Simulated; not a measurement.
# F6CrSn, RPBE: a self-consistent calculation at fixed positions

Program: an electronic-structure code (development build), plane waves with its own PAW datasets. The cell is a known structure type with other elements put in, at an estimated volume. It was generated, and needn't be a real material.

## Input

Lengths are in Å, energies in eV and positions fractional. Keys for the starting density, mixing and convergence are left out.

```yaml
crystal:
  lattice:
    - [5.2596899, 0.0, 0.0]
    - [-2.62984495, 4.55502661, 0.0]
    - [0.0, -3.03668106, 4.68772461]
  atoms:
    - { symbol: F, position: [0.421, 0.23, 0.249] }
    - { symbol: F, position: [0.019, 0.44, 0.249] }
    - { symbol: F, position: [0.809, 0.828, 0.249] }
    - { symbol: F, position: [0.579, 0.77, 0.751] }
    - { symbol: F, position: [0.981, 0.56, 0.751] }
    - { symbol: F, position: [0.191, 0.172, 0.751] }
    - { symbol: Cr, position: [0.5, 0.0, 0.5] }
    - { symbol: Sn, position: [0.0, 0.0, 0.0] }
kpoints:
  mp_grid: { grid: [4, 5, 4], shift: [0.0, 0.0, 0.0] }
magnetization:
  spin_polarized: false
scf:
  occupations: { method: fermi_dirac }
  lower_state_search: "off"
hamiltonian:
  pseudopotentials: { kind: paw }
  xc: rpbe
basis:
  ecutwfc: 420
```

## Result

- Free energy: -14275.8131 eV per cell, -1784.4766 eV per atom (its zero depends on the PAW datasets)
- Energy extrapolated to zero smearing: -14275.6225 eV per cell
- Valence electrons: 70
- k-points at the start of the run: 42
- Spin: not polarised

Electrons near each atom are the smooth valence density's integral over a sphere (radii in Å: F 0.96, Cr 1.40, Sn 1.40). The spheres may overlap, only waves up to 11 Å⁻¹ are summed, and the values aren't ionic charges.

| Atom | Electrons |
|---|---|
| F 1 | 6.70 |
| F 2 | 6.70 |
| F 3 | 6.70 |
| F 4 | 6.70 |
| F 5 | 6.70 |
| F 6 | 6.70 |
| Cr 7 | 12.44 |
| Sn 8 | 12.69 |

Long-wave Fourier components of the smooth valence density, as its integral over the cell times exp(-iG·r), in electrons:

| h k l | d, Å | Re | Im |
|---|---|---|---|
| 0 0 1 | 4.688 | -0.58 | 0.00 |
| 0 1 -1 | 4.333 | 5.08 | 0.00 |
| 1 0 0 | 4.333 | 5.08 | 0.00 |
| 1 -1 0 | 4.333 | 5.08 | 0.00 |
| 1 0 -1 | 3.823 | 15.8 | 0.00 |
| 1 -1 1 | 3.823 | 15.8 | 0.00 |
| 0 1 0 | 3.823 | 15.8 | 0.00 |
| 0 1 -2 | 2.783 | 19.9 | 0.00 |
| 1 0 1 | 2.783 | 19.9 | 0.00 |
| 1 -1 -1 | 2.783 | 19.9 | 0.00 |
| 2 -1 0 | 2.630 | 2.28 | 0.00 |
| 1 1 -1 | 2.630 | 2.28 | 0.00 |
| 1 -2 1 | 2.630 | 2.28 | 0.00 |
| 0 1 1 | 2.393 | -5.98 | 0.00 |

This state isn't known to be the ground state.
